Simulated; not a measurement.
# RuS4W2, r2SCAN: a self-consistent calculation at fixed positions

Program: an electronic-structure code (development build), plane waves with its own PAW datasets. The cell is a known structure type with other elements put in, at an estimated volume. It was generated, and needn't be a real material.

## Input

Lengths are in Å, energies in eV and positions fractional. Keys for the starting density, mixing and convergence are left out.

```yaml
crystal:
  lattice:
    - [0.0, 3.357688, 0.0]
    - [3.785652, -1.678844, 5.289224]
    - [2.921014, 0.0, -5.289224]
  atoms:
    - { symbol: Ru, position: [0.0, 0.0, 0.0] }
    - { symbol: S, position: [0.3622, 0.7244, 0.0228] }
    - { symbol: S, position: [0.6378, 0.2756, 0.9772] }
    - { symbol: S, position: [0.1045, 0.209, 0.4411] }
    - { symbol: S, position: [0.8955, 0.791, 0.5589] }
    - { symbol: W, position: [0.2569, 0.5138, 0.3095] }
    - { symbol: W, position: [0.7431, 0.4862, 0.6905] }
kpoints:
  mp_grid: { grid: [6, 3, 4], shift: [0.0, 0.5, 0.0] }
magnetization:
  spin_polarized: false
scf:
  occupations: { method: gaussian, width: 0.0713 }
  lower_state_search: "off"
hamiltonian:
  pseudopotentials: { kind: paw }
  xc: r2scan
basis:
  ecutwfc: 500
```

## Result

- Free energy: -30312.0489 eV per cell, -4330.2927 eV per atom (its zero depends on the PAW datasets)
- Energy extrapolated to zero smearing: -30312.0448 eV per cell
- Valence electrons: 68
- k-points at the start of the run: 38
- Spin: not polarised

Electrons near each atom are the smooth valence density's integral over a sphere (radii in Å: Ru 1.40, S 1.32, W 1.40). The spheres may overlap, only waves up to 11 Å⁻¹ are summed, and the values aren't ionic charges.

| Atom | Electrons |
|---|---|
| Ru 1 | 15.21 |
| S 2 | 5.51 |
| S 3 | 5.51 |
| S 4 | 5.60 |
| S 5 | 5.60 |
| W 6 | 12.47 |
| W 7 | 12.47 |

Long-wave Fourier components of the smooth valence density, as its integral over the cell times exp(-iG·r), in electrons:

| h k l | d, Å | Re | Im |
|---|---|---|---|
| 0 1 0 | 5.871 | -8.26 | 0.00 |
| 0 0 1 | 5.454 | 5.78 | 0.00 |
| 0 1 -1 | 5.289 | 18.0 | 0.00 |
| 0 1 1 | 3.342 | 14.2 | 0.00 |
| 0 2 -1 | 3.229 | 7.60 | 0.00 |
| 1 0 0 | 3.228 | 10.4 | 0.00 |
| 1 -1 0 | 3.228 | 10.4 | 0.00 |
| 0 1 -2 | 3.019 | 16.5 | 0.00 |
| 0 2 0 | 2.935 | 14.5 | 0.00 |
| 1 0 -1 | 2.934 | 17.7 | 0.00 |
| 1 -1 1 | 2.934 | 17.7 | 0.00 |
| 0 0 2 | 2.727 | 6.76 | 0.00 |
| 0 2 -2 | 2.645 | -9.01 | 0.00 |
| 1 0 1 | 2.644 | -9.73 | 0.00 |

This state isn't known to be the ground state.
